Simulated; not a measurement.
# Sr10F10Cl10, a composed functional: a self-consistent calculation at fixed positions

Program: an electronic-structure code (development build), plane waves with its own PAW datasets. The cell is a slab in vacuum. It was generated, and needn't be a real material.

## Input

Lengths are in Å, energies in eV and positions fractional. Keys for the starting density, mixing and convergence are left out.

```yaml
crystal:
  lattice:
    - [6.871416, 0.0, 0.0]
    - [-0.099819, -5.68545, 0.0]
    - [0.0, 0.0, 30.60489826]
  atoms:
    - { symbol: Sr, position: [0.205807, 0.169075, 0.27773332] }
    - { symbol: Sr, position: [0.207069, 0.62156, 0.38774606] }
    - { symbol: Sr, position: [0.204301, 0.11741, 0.47905362] }
    - { symbol: Sr, position: [0.249752, 0.591957, 0.56599671] }
    - { symbol: Sr, position: [0.238664, 0.132272, 0.67096752] }
    - { symbol: Sr, position: [0.78666, 0.648682, 0.28360683] }
    - { symbol: Sr, position: [0.82533, 0.137311, 0.38216868] }
    - { symbol: Sr, position: [0.811813, 0.608777, 0.4762731] }
    - { symbol: Sr, position: [0.797204, 0.118739, 0.57690872] }
    - { symbol: Sr, position: [0.822648, 0.649211, 0.68017248] }
    - { symbol: F, position: [0.02196, 0.400834, 0.33387299] }
    - { symbol: F, position: [0.000888, 0.890803, 0.43652899] }
    - { symbol: F, position: [0.016058, 0.383954, 0.52804487] }
    - { symbol: F, position: [0.003123, 0.838246, 0.62137368] }
    - { symbol: F, position: [0.991996, 0.357813, 0.71761901] }
    - { symbol: F, position: [0.976522, 0.832159, 0.32895329] }
    - { symbol: F, position: [0.046307, 0.361986, 0.43568623] }
    - { symbol: F, position: [0.991084, 0.862232, 0.52373378] }
    - { symbol: F, position: [0.029904, 0.377475, 0.61926548] }
    - { symbol: F, position: [0.986478, 0.896584, 0.72226668] }
    - { symbol: Cl, position: [0.653648, 0.106023, 0.28868062] }
    - { symbol: Cl, position: [0.63472, 0.607373, 0.38242091] }
    - { symbol: Cl, position: [0.640127, 0.134938, 0.47916639] }
    - { symbol: Cl, position: [0.652254, 0.626813, 0.56753159] }
    - { symbol: Cl, position: [0.642593, 0.058702, 0.66976406] }
    - { symbol: Cl, position: [0.351581, 0.664392, 0.28041053] }
    - { symbol: Cl, position: [0.373557, 0.131386, 0.38170383] }
    - { symbol: Cl, position: [0.375722, 0.599839, 0.47160391] }
    - { symbol: Cl, position: [0.400632, 0.134858, 0.5762519] }
    - { symbol: Cl, position: [0.385263, 0.647332, 0.67929614] }
kpoints:
  mp_grid: { grid: [3, 3, 1], shift: [0.5, 0.5, 0.0] }
magnetization:
  spin_polarized: false
scf:
  occupations: { method: fermi_dirac, width: 0.0648 }
  lower_state_search: "off"
hamiltonian:
  pseudopotentials: { kind: paw }
  xc: { exchange: rpbe, correlation: pbe }
efield:
  axis: 3
  dipole_correction: true
basis:
  ecutwfc: 420
```

## Result

- Free energy: -54504.4739 eV per cell, -1816.8158 eV per atom (its zero depends on the PAW datasets)
- Energy extrapolated to zero smearing: -54504.4078 eV per cell
- Valence electrons: 240
- k-points at the start of the run: 5
- Spin: not polarised

Electrons near each atom are the smooth valence density's integral over a sphere (radii in Å: Sr 1.40, F 0.96, Cl 1.28). The spheres may overlap, only waves up to 11 Å⁻¹ are summed, and the values aren't ionic charges.

| Atom | Electrons |
|---|---|
| Sr 1 | 7.93 |
| Sr 2 | 8.07 |
| Sr 3 | 8.15 |
| Sr 4 | 8.07 |
| Sr 5 | 7.98 |
| Sr 6 | 8.09 |
| Sr 7 | 8.00 |
| Sr 8 | 8.09 |
| Sr 9 | 8.04 |
| Sr 10 | 8.15 |
| F 11 | 6.74 |
| F 12 | 6.77 |
| F 13 | 6.76 |
| F 14 | 6.72 |
| F 15 | 6.62 |
| F 16 | 6.75 |
| F 17 | 6.78 |
| F 18 | 6.74 |
| F 19 | 6.72 |
| F 20 | 6.64 |
| Cl 21 | 6.28 |
| Cl 22 | 6.29 |
| Cl 23 | 6.29 |
| Cl 24 | 6.32 |
| Cl 25 | 6.26 |
| Cl 26 | 6.26 |
| Cl 27 | 6.27 |
| Cl 28 | 6.33 |
| Cl 29 | 6.33 |
| Cl 30 | 6.20 |

Long-wave Fourier components of the smooth valence density, as its integral over the cell times exp(-iG·r), in electrons:

| h k l | d, Å | Re | Im |
|---|---|---|---|
| 0 0 1 | 30.605 | -157 | -7.61 |
| 0 0 2 | 15.302 | 9.50 | 1.25 |
| 0 0 3 | 10.202 | 44.6 | 5.28 |
| 0 0 4 | 7.651 | 0.73 | 1.65 |
| 1 0 0 | 6.870 | 48.1 | -1.59 |
| 1 0 1 | 6.704 | -32.5 | 8.94 |
| 1 0 -1 | 6.704 | -29.7 | -5.02 |
| 1 0 2 | 6.268 | 2.06 | -1.55 |
| 1 0 -2 | 6.268 | 0.88 | -4.11 |
| 0 0 5 | 6.121 | -32.9 | -8.61 |
| 1 0 3 | 5.699 | 7.33 | -8.29 |
| 1 0 -3 | 5.699 | 9.01 | 13.5 |
| 0 1 0 | 5.685 | -2.05 | 2.04 |
| 0 1 1 | 5.590 | 3.07 | 4.71 |

This state isn't known to be the ground state.
